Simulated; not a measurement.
# YCd, HSE06: a self-consistent calculation at fixed positions

Program: an electronic-structure code (development build), plane waves with its own PAW datasets. The cell is a known structure type with other elements put in, then strained and with its atoms displaced. It was generated, and needn't be a real material.

## Input

Lengths are in Å, energies in eV and positions fractional. Keys for the starting density, mixing and convergence are left out.

```yaml
crystal:
  lattice:
    - [3.567543, 0.032506, -0.048136]
    - [0.032506, 3.590059, 0.023926]
    - [-0.048136, 0.023926, 3.575834]
  atoms:
    - { symbol: "Y", position: [0.418604, 0.551847, 0.507368] }
    - { symbol: Cd, position: [0.014061, 0.993193, 0.027233] }
kpoints:
  mp_grid: { grid: [3, 3, 3], shift: [0, 0, 0] }
magnetization:
  spin_polarized: false
scf:
  occupations: { method: fermi_dirac }
hamiltonian:
  pseudopotentials: { kind: paw }
  xc: hse06
basis:
  ecutwfc: 420
```

## Result

The hybrid ran on the mesh above. Its free energy and density were then corrected to a 5×5×5 mesh, by adding the change that a PBE run showed between the two meshes.

- Free energy: -12109.3084 eV per cell, -6054.6542 eV per atom (its zero depends on the PAW datasets)
- Valence electrons: 31
- k-points at the start of the run: 14
- Spin: not polarised

Electrons near each atom are the smooth valence density's integral over a sphere (radii in Å: Y 1.40, Cd 1.40). The spheres may overlap, only waves up to 11 Å⁻¹ are summed, and the values aren't ionic charges.

| Atom | Electrons |
|---|---|
| Y 1 | 8.94 |
| Cd 2 | 19.02 |

Long-wave Fourier components of the smooth valence density, as the integral over the cell of the density times exp(-iG·r), in electrons:

| h k l | d, Å | Re | Im |
|---|---|---|---|
| 0 1 0 | 3.589 | 9.07 | 2.68 |
| 0 0 1 | 3.575 | 8.53 | -2.27 |
| 1 0 0 | 3.566 | 9.49 | -4.41 |
| 1 0 -1 | 2.560 | 15.5 | 3.21 |
| 1 1 0 | 2.554 | 16.0 | 0.23 |
| 0 1 1 | 2.550 | 15.7 | -3.04 |
| 0 1 -1 | 2.516 | 15.4 | 1.37 |
| 1 -1 0 | 2.507 | 14.3 | 1.50 |
| 1 0 1 | 2.491 | 14.9 | -1.17 |
| 1 1 -1 | 2.087 | 6.47 | 0.48 |
| 1 -1 -1 | 2.081 | 7.57 | -2.06 |
| 1 1 1 | 2.068 | 6.22 | -2.48 |
| 1 -1 1 | 2.025 | 6.74 | -4.89 |
| 0 2 0 | 1.795 | 9.70 | -0.66 |

This state isn't known to be the ground state.
